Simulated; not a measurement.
# O8MoHg2, PBE: a self-consistent calculation at fixed positions

Program: an electronic-structure code (development build), plane waves with its own PAW datasets. The cell is a crystal's, with a point defect. It was generated, and needn't be a real material.

## Input

Lengths are in Å, energies in eV and positions fractional. Keys for the starting density, mixing and convergence are left out.

```yaml
crystal:
  lattice:
    - [-0.033317, 6.219996, 0.001877]
    - [5.723196, -3.141037, 0.010256]
    - [1.966447, -0.012226, -4.718496]
  atoms:
    - { symbol: O, position: [0.218251, 0.18059, 0.995402] }
    - { symbol: O, position: [0.958903, 0.813245, 0.532399] }
    - { symbol: O, position: [0.810648, 0.775294, 0.073397] }
    - { symbol: O, position: [0.997434, 0.185726, 0.445898] }
    - { symbol: O, position: [0.450849, 0.216049, 0.536011] }
    - { symbol: O, position: [0.238459, 0.738239, 0.984795] }
    - { symbol: O, position: [0.52071, 0.769879, 0.477279] }
    - { symbol: O, position: [0.761969, 0.242442, 0.011522] }
    - { symbol: Mo, position: [0.799936, 0.000376, 0.232989] }
    - { symbol: Hg, position: [0.454576, 0.459244, 0.053244] }
    - { symbol: Hg, position: [0.998865, 0.475962, 0.51519] }
kpoints:
  mp_grid: { grid: [4, 4, 4], shift: [0.5, 0.5, 0.0] }
magnetization:
  spin_polarized: false
scf:
  occupations: { method: fermi_dirac, width: 0.085 }
  lower_state_search: "off"
hamiltonian:
  pseudopotentials: { kind: paw }
  xc: pbe
total_charge: 2
basis:
  ecutwfc: 420
```

## Result

- Free energy: -37110.6970 eV per cell, -3373.6997 eV per atom (its zero depends on the PAW datasets)
- Energy extrapolated to zero smearing: -37110.4740 eV per cell
- Valence electrons: 100
- k-points at the start of the run: 32
- Spin: not polarised

Electrons near each atom are the smooth valence density's integral over a sphere (radii in Å: O 0.95, Mo 1.40, Hg 1.40). The spheres may overlap, only waves up to 11 Å⁻¹ are summed, and the values aren't ionic charges.

| Atom | Electrons |
|---|---|
| O 1 | 5.43 |
| O 2 | 5.20 |
| O 3 | 5.43 |
| O 4 | 5.52 |
| O 5 | 5.03 |
| O 6 | 5.03 |
| O 7 | 5.55 |
| O 8 | 5.61 |
| Mo 9 | 13.91 |
| Hg 10 | 18.56 |
| Hg 11 | 18.20 |

Long-wave Fourier components of the smooth valence density, as its integral over the cell times exp(-iG·r), in electrons:

| h k l | d, Å | Re | Im |
|---|---|---|---|
| 1 -1 0 | 5.380 | 9.14 | 12.3 |
| 1 0 0 | 5.334 | 8.08 | 6.13 |
| 0 1 0 | 5.271 | -12.5 | -6.20 |
| 0 0 1 | 4.722 | 0.29 | -16.4 |
| 0 1 1 | 4.469 | -0.85 | -8.93 |
| 1 -1 -1 | 3.954 | 10.4 | 8.02 |
| 1 0 1 | 3.933 | -13.6 | -2.79 |
| 1 -1 1 | 3.248 | 31.1 | -12.7 |
| 1 0 -1 | 3.239 | -30.7 | -4.98 |
| 2 -1 0 | 3.110 | -27.0 | 2.51 |
| 1 -2 -1 | 3.092 | -32.6 | 3.01 |
| 1 -2 0 | 3.072 | 7.48 | 4.71 |
| 1 1 1 | 3.065 | 32.3 | 2.90 |
| 1 1 0 | 3.047 | 1.13 | 11.5 |

This state isn't known to be the ground state.
